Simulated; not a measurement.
# RhSb, LDA: a self-consistent calculation at fixed positions

Program: an electronic-structure code (development build), plane waves with its own PAW datasets. The cell is a known structure type with other elements put in, then strained and with its atoms displaced. It was generated, and needn't be a real material.

## Input

Lengths are in Å, energies in eV and positions fractional. Keys for the starting density, mixing and convergence are left out.

```yaml
crystal:
  lattice:
    - [-0.091765, 2.725536, 2.757956]
    - [2.805958, -0.11277, 2.77896]
    - [2.745124, 2.685707, -0.051936]
  atoms:
    - { symbol: Rh, position: [0.013185, 0.00566, 0.002899] }
    - { symbol: Sb, position: [0.522158, 0.525518, 0.501186] }
kpoints:
  mp_grid: { grid: [6, 6, 6], shift: [0.0, 0.5, 0.5] }
magnetization:
  spin_polarized: false
scf:
  occupations: { method: fermi_dirac }
  lower_state_search: "off"
hamiltonian:
  pseudopotentials: { kind: paw }
  xc: lda
basis:
  ecutwfc: 420
```

## Result

- Free energy: -12614.3128 eV per cell, -6307.1564 eV per atom (its zero depends on the PAW datasets)
- Energy extrapolated to zero smearing: -12614.2844 eV per cell
- Valence electrons: 32
- k-points at the start of the run: 108
- Spin: not polarised

Electrons near each atom are the smooth valence density's integral over a sphere (radii in Å: Rh 1.40, Sb 1.40). The spheres may overlap, only waves up to 11 Å⁻¹ are summed, and the values aren't ionic charges.

| Atom | Electrons |
|---|---|
| Rh 1 | 16.17 |
| Sb 2 | 13.09 |

Long-wave Fourier components of the smooth valence density, as its integral over the cell times exp(-iG·r), in electrons:

| h k l | d, Å | Re | Im |
|---|---|---|---|
| 0 1 0 | 3.299 | 2.16 | 1.13 |
| 1 0 0 | 3.265 | 2.08 | 0.37 |
| 0 0 1 | 3.204 | 2.00 | -0.14 |
| 1 1 1 | 3.125 | 2.28 | 1.28 |
| 0 1 1 | 2.818 | 18.3 | -1.93 |
| 1 1 0 | 2.794 | 17.9 | -3.61 |
| 1 0 1 | 2.758 | 17.9 | -2.19 |
| 1 -1 0 | 2.028 | 12.8 | -0.20 |
| 1 0 -1 | 1.996 | 12.4 | -1.20 |
| 0 1 -1 | 1.990 | 12.4 | -0.99 |
| 1 2 1 | 1.972 | 11.6 | -3.71 |
| 2 1 1 | 1.937 | 11.3 | -3.81 |
| 1 1 2 | 1.919 | 11.5 | -2.69 |
| 1 -1 -1 | 1.722 | 0.30 | -0.26 |

This state isn't known to be the ground state.
